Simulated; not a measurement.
# YbSnHg2S4, a composed functional: a self-consistent calculation at fixed positions

Program: an electronic-structure code (development build), plane waves with its own PAW datasets. The cell is a known structure type with other elements put in, at an estimated volume. It was generated, and needn't be a real material.

## Input

Lengths are in Å, energies in eV and positions fractional. Keys for the starting density, mixing and convergence are left out.

```yaml
crystal:
  lattice:
    - [-3.59866669, 4.09855178, 3.46082008]
    - [3.59866669, -4.09855178, 3.46082008]
    - [3.59866669, 4.09855178, -3.46082008]
  atoms:
    - { symbol: Yb, position: [0.0, 0.0, 0.0] }
    - { symbol: Sn, position: [0.5, 0.0, 0.5] }
    - { symbol: Hg, position: [0.2041, 0.5, 0.7041] }
    - { symbol: Hg, position: [0.7959, 0.5, 0.2959] }
    - { symbol: S, position: [0.5335, 0.3959, 0.5262] }
    - { symbol: S, position: [0.8697, 0.0073, 0.4738] }
    - { symbol: S, position: [0.4665, 0.9927, 0.8624] }
    - { symbol: S, position: [0.1303, 0.6041, 0.1376] }
kpoints:
  mp_grid: { grid: [4, 4, 4], shift: [0.5, 0.5, 0.5] }
magnetization:
  spin_polarized: false
scf:
  occupations: { method: gaussian, width: 0.1705 }
  lower_state_search: "off"
hamiltonian:
  pseudopotentials: { kind: paw }
  xc: { exchange: { b88: 0.67, slater: 0.33 }, correlation: vwn5 }
basis:
  ecutwfc: 420
```

## Result

- Free energy: -51067.1134 eV per cell, -6383.3892 eV per atom (its zero depends on the PAW datasets)
- Energy extrapolated to zero smearing: -51067.0923 eV per cell
- Valence electrons: 102
- k-points at the start of the run: 17
- Spin: not polarised

Electrons near each atom are the smooth valence density's integral over a sphere (radii in Å: Yb 1.40, Sn 1.40, Hg 1.40, S 1.32). The spheres may overlap, only waves up to 11 Å⁻¹ are summed, and the values aren't ionic charges.

| Atom | Electrons |
|---|---|
| Yb 1 | 21.89 |
| Sn 2 | 12.44 |
| Hg 3 | 18.65 |
| Hg 4 | 18.65 |
| S 5 | 5.36 |
| S 6 | 5.36 |
| S 7 | 5.36 |
| S 8 | 5.36 |

Long-wave Fourier components of the smooth valence density, as its integral over the cell times exp(-iG·r), in electrons:

| h k l | d, Å | Re | Im |
|---|---|---|---|
| 0 0 1 | 5.408 | -3.60 | 0.00 |
| 1 -1 0 | 5.408 | -3.60 | 0.00 |
| 0 1 -1 | 5.288 | 16.2 | 0.00 |
| 1 0 0 | 5.288 | 16.2 | 0.00 |
| 1 0 -1 | 4.989 | -0.15 | 0.00 |
| 0 1 0 | 4.989 | -0.15 | 0.00 |
| 1 -1 1 | 4.099 | -4.65 | 0.00 |
| 1 -1 -1 | 3.599 | 45.3 | 0.00 |
| 1 1 -1 | 3.461 | 43.9 | 0.00 |
| 0 1 -2 | 3.167 | 46.7 | -8.92 |
| 1 0 1 | 3.167 | 46.7 | -8.92 |
| 1 -2 1 | 3.167 | 46.7 | -8.92 |
| 2 -1 0 | 3.167 | 46.7 | 8.92 |
| 0 1 1 | 2.975 | 16.7 | 5.69 |

This state isn't known to be the ground state.
